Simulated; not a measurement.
# Pb3Th, PBEsol: a self-consistent calculation at fixed positions

Program: an electronic-structure code (development build), plane waves with its own PAW datasets. The cell matches entry 1538939 of the Crystallography Open Database, at 0.990 times its volume per atom.

## Input

Lengths are in Å, energies in eV and positions fractional. Keys for the starting density, mixing and convergence are left out.

```yaml
crystal:
  lattice:
    - [4.842332, 0.0, 0.0]
    - [0.0, 4.842332, 0.0]
    - [0.0, 0.0, 4.842332]
  atoms:
    - { symbol: Pb, position: [0.0, 0.5, 0.5] }
    - { symbol: Pb, position: [0.5, 0.0, 0.5] }
    - { symbol: Pb, position: [0.5, 0.5, 0.0] }
    - { symbol: Th, position: [0.0, 0.0, 0.0] }
kpoints:
  mp_grid: { grid: [4, 4, 4], shift: [0.5, 0.5, 0.5] }
magnetization:
  spin_polarized: false
scf:
  occupations: { method: fermi_dirac }
  lower_state_search: "off"
hamiltonian:
  pseudopotentials: { kind: paw }
  xc: pbesol
basis:
  ecutwfc: 420
```

## Result

- Free energy: -48322.1578 eV per cell, -12080.5395 eV per atom (its zero depends on the PAW datasets)
- Energy extrapolated to zero smearing: -48322.1094 eV per cell
- Valence electrons: 54
- k-points at the start of the run: 4
- Spin: not polarised

Electrons near each atom are the smooth valence density's integral over a sphere (radii in Å: Pb 1.40, Th 1.40). The spheres may overlap, only waves up to 11 Å⁻¹ are summed, and the values aren't ionic charges.

| Atom | Electrons |
|---|---|
| Pb 1 | 12.10 |
| Pb 2 | 12.10 |
| Pb 3 | 12.10 |
| Th 4 | 8.52 |

Long-wave Fourier components of the smooth valence density, as its integral over the cell times exp(-iG·r), in electrons:

| h k l | d, Å | Re | Im |
|---|---|---|---|
| 0 0 1 | 4.842 | -3.27 | 0.00 |
| 0 1 0 | 4.842 | -3.27 | 0.00 |
| 1 0 0 | 4.842 | -3.27 | 0.00 |
| 0 1 1 | 3.424 | -3.75 | 0.00 |
| 0 1 -1 | 3.424 | -3.75 | 0.00 |
| 1 0 1 | 3.424 | -3.75 | 0.00 |
| 1 0 -1 | 3.424 | -3.75 | 0.00 |
| 1 1 0 | 3.424 | -3.75 | 0.00 |
| 1 -1 0 | 3.424 | -3.75 | 0.00 |
| 1 1 1 | 2.796 | 23.9 | 0.00 |
| 1 1 -1 | 2.796 | 23.9 | 0.00 |
| 1 -1 1 | 2.796 | 23.9 | 0.00 |
| 1 -1 -1 | 2.796 | 23.9 | 0.00 |
| 0 0 2 | 2.421 | 19.4 | 0.00 |

This state isn't known to be the ground state.
